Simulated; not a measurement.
# Be4Au4, a composed functional: a self-consistent calculation at fixed positions

Program: an electronic-structure code (development build), plane waves with its own PAW datasets. The cell is a known structure type with other elements put in, at an estimated volume. It was generated, and needn't be a real material.

## Input

Lengths are in Å, energies in eV and positions fractional. Keys for the starting density, mixing and convergence are left out.

```yaml
crystal:
  lattice:
    - [5.934007, 0.0, 0.0]
    - [0.0, 3.086336, 0.0]
    - [-0.321262, 0.0, 5.856213]
  atoms:
    - { symbol: Be, position: [0.318, 0.25, 0.9211] }
    - { symbol: Be, position: [0.682, 0.75, 0.0789] }
    - { symbol: Au, position: [0.4737, 0.25, 0.3092] }
    - { symbol: Au, position: [0.5263, 0.75, 0.6908] }
    - { symbol: Au, position: [0.0076, 0.25, 0.1871] }
    - { symbol: Au, position: [0.9924, 0.75, 0.8129] }
    - { symbol: Be, position: [0.8215, 0.25, 0.5492] }
    - { symbol: Be, position: [0.1785, 0.75, 0.4508] }
kpoints:
  mp_grid: { grid: [3, 6, 3], shift: [0.0, 0.5, 0.5] }
magnetization:
  spin_polarized: false
scf:
  occupations: { method: cold, width: 0.0258 }
  lower_state_search: "off"
hamiltonian:
  pseudopotentials: { kind: paw }
  xc: { exchange: r2scan, correlation: pbesol }
basis:
  ecutwfc: 500
```

## Result

- Free energy: -53084.2947 eV per cell, -6635.5368 eV per atom (its zero depends on the PAW datasets)
- Energy extrapolated to zero smearing: -53084.2949 eV per cell
- Valence electrons: 84
- k-points at the start of the run: 15
- Spin: not polarised

Electrons near each atom are the smooth valence density's integral over a sphere (radii in Å: Be 1.31, Au 1.40). The spheres may overlap, only waves up to 11 Å⁻¹ are summed, and the values aren't ionic charges.

| Atom | Electrons |
|---|---|
| Be 1 | 1.96 |
| Be 2 | 1.96 |
| Au 3 | 18.13 |
| Au 4 | 18.13 |
| Au 5 | 18.16 |
| Au 6 | 18.16 |
| Be 7 | 2.06 |
| Be 8 | 2.06 |

Long-wave Fourier components of the smooth valence density, as its integral over the cell times exp(-iG·r), in electrons:

| h k l | d, Å | Re | Im |
|---|---|---|---|
| 1 0 0 | 5.925 | 0.47 | 0.00 |
| 0 0 1 | 5.856 | 0.50 | 0.00 |
| 1 0 -1 | 4.284 | 25.8 | 0.00 |
| 1 0 1 | 4.056 | 14.4 | 0.00 |
| 2 0 0 | 2.962 | 43.7 | 0.00 |
| 0 0 2 | 2.928 | -31.8 | 0.00 |
| 1 1 0 | 2.737 | -4.50 | 0.00 |
| 1 -1 0 | 2.737 | 4.50 | 0.00 |
| 0 1 1 | 2.730 | -39.1 | 0.00 |
| 0 1 -1 | 2.730 | 39.1 | 0.00 |
| 2 0 -1 | 2.704 | -3.23 | 0.00 |
| 1 0 -2 | 2.684 | -1.92 | 0.00 |
| 2 0 1 | 2.587 | 4.71 | 0.00 |
| 1 0 2 | 2.570 | 2.77 | 0.00 |

This state isn't known to be the ground state.
